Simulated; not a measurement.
# Si4Ir4Ta4, r2SCAN: a self-consistent calculation at fixed positions

Program: an electronic-structure code (development build), plane waves with its own PAW datasets. The cell is a crystal's, with a point defect. It was generated, and needn't be a real material.

## Input

Lengths are in Å, energies in eV and positions fractional. Keys for the starting density, mixing and convergence are left out.

```yaml
crystal:
  lattice:
    - [6.361879, 0.240135, -0.039549]
    - [0.142509, 3.855649, 0.023656]
    - [-0.045045, 0.045401, 7.575454]
  atoms:
    - { symbol: Si, position: [0.730591, 0.248272, 0.378264] }
    - { symbol: Ir, position: [0.770759, 0.746328, 0.877432] }
    - { symbol: Si, position: [0.23383, 0.244599, 0.118862] }
    - { symbol: Si, position: [0.263369, 0.742369, 0.619589] }
    - { symbol: Ta, position: [0.974434, 0.255057, 0.670692] }
    - { symbol: Ta, position: [0.525955, 0.742398, 0.17124] }
    - { symbol: Ta, position: [0.469173, 0.241436, 0.826386] }
    - { symbol: Ta, position: [0.022994, 0.748532, 0.327765] }
    - { symbol: Ir, position: [0.354811, 0.251849, 0.435153] }
    - { symbol: Ir, position: [0.147905, 0.752542, 0.927775] }
    - { symbol: Ir, position: [0.852977, 0.246235, 0.067436] }
    - { symbol: Si, position: [0.648119, 0.745438, 0.565415] }
kpoints:
  mp_grid: { grid: [3, 5, 3], shift: [0.0, 0.0, 0.5] }
magnetization:
  spin_polarized: false
scf:
  occupations: { method: fermi_dirac }
  lower_state_search: "off"
hamiltonian:
  pseudopotentials: { kind: paw }
  xc: r2scan
basis:
  ecutwfc: 500
```

## Result

- Free energy: -90133.9412 eV per cell, -7511.1618 eV per atom (its zero depends on the PAW datasets)
- Energy extrapolated to zero smearing: -90133.8340 eV per cell
- Valence electrons: 136
- k-points at the start of the run: 23
- Spin: not polarised

Electrons near each atom are the smooth valence density's integral over a sphere (radii in Å: Si 1.40, Ir 1.40, Ta 1.40). The spheres may overlap, only waves up to 11 Å⁻¹ are summed, and the values aren't ionic charges.

| Atom | Electrons |
|---|---|
| Si 1 | 3.98 |
| Ir 2 | 16.63 |
| Si 3 | 4.03 |
| Si 4 | 4.04 |
| Ta 5 | 11.15 |
| Ta 6 | 11.12 |
| Ta 7 | 11.12 |
| Ta 8 | 11.10 |
| Ir 9 | 16.29 |
| Ir 10 | 16.37 |
| Ir 11 | 16.38 |
| Si 12 | 3.63 |

Long-wave Fourier components of the smooth valence density, as the integral over the cell of the density times exp(-iG·r), in electrons:

| h k l | d, Å | Re | Im |
|---|---|---|---|
| 0 0 1 | 7.575 | 19.6 | 4.15 |
| 1 0 0 | 6.348 | 8.76 | 2.18 |
| 1 0 -1 | 4.896 | 10.7 | 12.1 |
| 1 0 1 | 4.835 | 4.46 | 20.0 |
| 0 1 0 | 3.847 | -0.28 | -0.02 |
| 0 0 2 | 3.787 | 7.25 | 18.0 |
| 0 1 1 | 3.448 | 1.74 | 16.2 |
| 0 1 -1 | 3.413 | -0.43 | 15.6 |
| 1 1 0 | 3.405 | -2.07 | 7.00 |
| 1 0 -2 | 3.271 | -6.20 | -1.79 |
| 1 0 2 | 3.234 | 12.8 | -7.28 |
| 1 -1 0 | 3.186 | 2.01 | -7.15 |
| 2 0 0 | 3.174 | 3.48 | 12.0 |
| 1 1 1 | 3.111 | 8.50 | -8.96 |

This state isn't known to be the ground state.
